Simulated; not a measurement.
# B4Tm, r2SCAN: a self-consistent calculation at fixed positions

Program: an electronic-structure code (development build), plane waves with its own PAW datasets. The cell is a crystal's, with a point defect. It was generated, and needn't be a real material.

## Input

Lengths are in Å, energies in eV and positions fractional. Keys for the starting density, mixing and convergence are left out.

```yaml
crystal:
  lattice:
    - [1.974605, 2.708302, -3.69267]
    - [-1.649972, 2.666206, 0.109403]
    - [1.679092, 2.828349, 3.654604]
  atoms:
    - { symbol: B, position: [0.403474, 0.275693, 0.959081] }
    - { symbol: B, position: [0.932781, 0.369426, 0.404326] }
    - { symbol: B, position: [0.094654, 0.64581, 0.578866] }
    - { symbol: B, position: [0.537799, 0.666248, 0.054382] }
    - { symbol: Tm, position: [0.950959, 0.980645, 0.948774] }
kpoints:
  mp_grid: { grid: [4, 6, 4], shift: [0.5, 0.0, 0.0] }
magnetization:
  spin_polarized: false
scf:
  occupations: { method: fermi_dirac }
  lower_state_search: standard
hamiltonian:
  pseudopotentials: { kind: paw }
  xc: r2scan
basis:
  ecutwfc: 500
```

## Result

- Free energy: -13545.7890 eV per cell, -2709.1578 eV per atom (its zero depends on the PAW datasets)
- Energy extrapolated to zero smearing: -13545.6413 eV per cell
- Valence electrons: 35
- k-points at the start of the run: 48
- Spin: not polarised

Electrons near each atom are the smooth valence density's integral over a sphere (radii in Å: B 1.15, Tm 1.40). The spheres may overlap, only waves up to 11 Å⁻¹ are summed, and the values aren't ionic charges.

| Atom | Electrons |
|---|---|
| B 1 | 2.94 |
| B 2 | 2.78 |
| B 3 | 2.78 |
| B 4 | 2.89 |
| Tm 5 | 21.12 |

Long-wave Fourier components of the smooth valence density, as its integral over the cell times exp(-iG·r), in electrons:

| h k l | d, Å | Re | Im |
|---|---|---|---|
| 1 0 0 | 4.763 | 18.2 | 4.75 |
| 0 0 1 | 4.543 | 18.4 | 5.61 |
| 1 0 -1 | 3.664 | 10.4 | -0.57 |
| 1 0 1 | 3.007 | 9.32 | 9.04 |
| 0 1 1 | 2.946 | 14.3 | 6.69 |
| 0 1 0 | 2.838 | 12.8 | 1.77 |
| 1 1 0 | 2.807 | 13.0 | 6.33 |
| 1 1 1 | 2.712 | 9.50 | 9.99 |
| 2 0 0 | 2.381 | 13.1 | 8.06 |
| 1 -1 -1 | 2.340 | 14.9 | -1.88 |
| 2 0 -1 | 2.302 | 12.2 | 4.53 |
| 0 0 2 | 2.272 | 12.4 | 7.74 |
| 1 0 -2 | 2.226 | 11.5 | -4.66 |
| 0 1 2 | 2.219 | 10.0 | 8.87 |

This state isn't known to be the ground state.
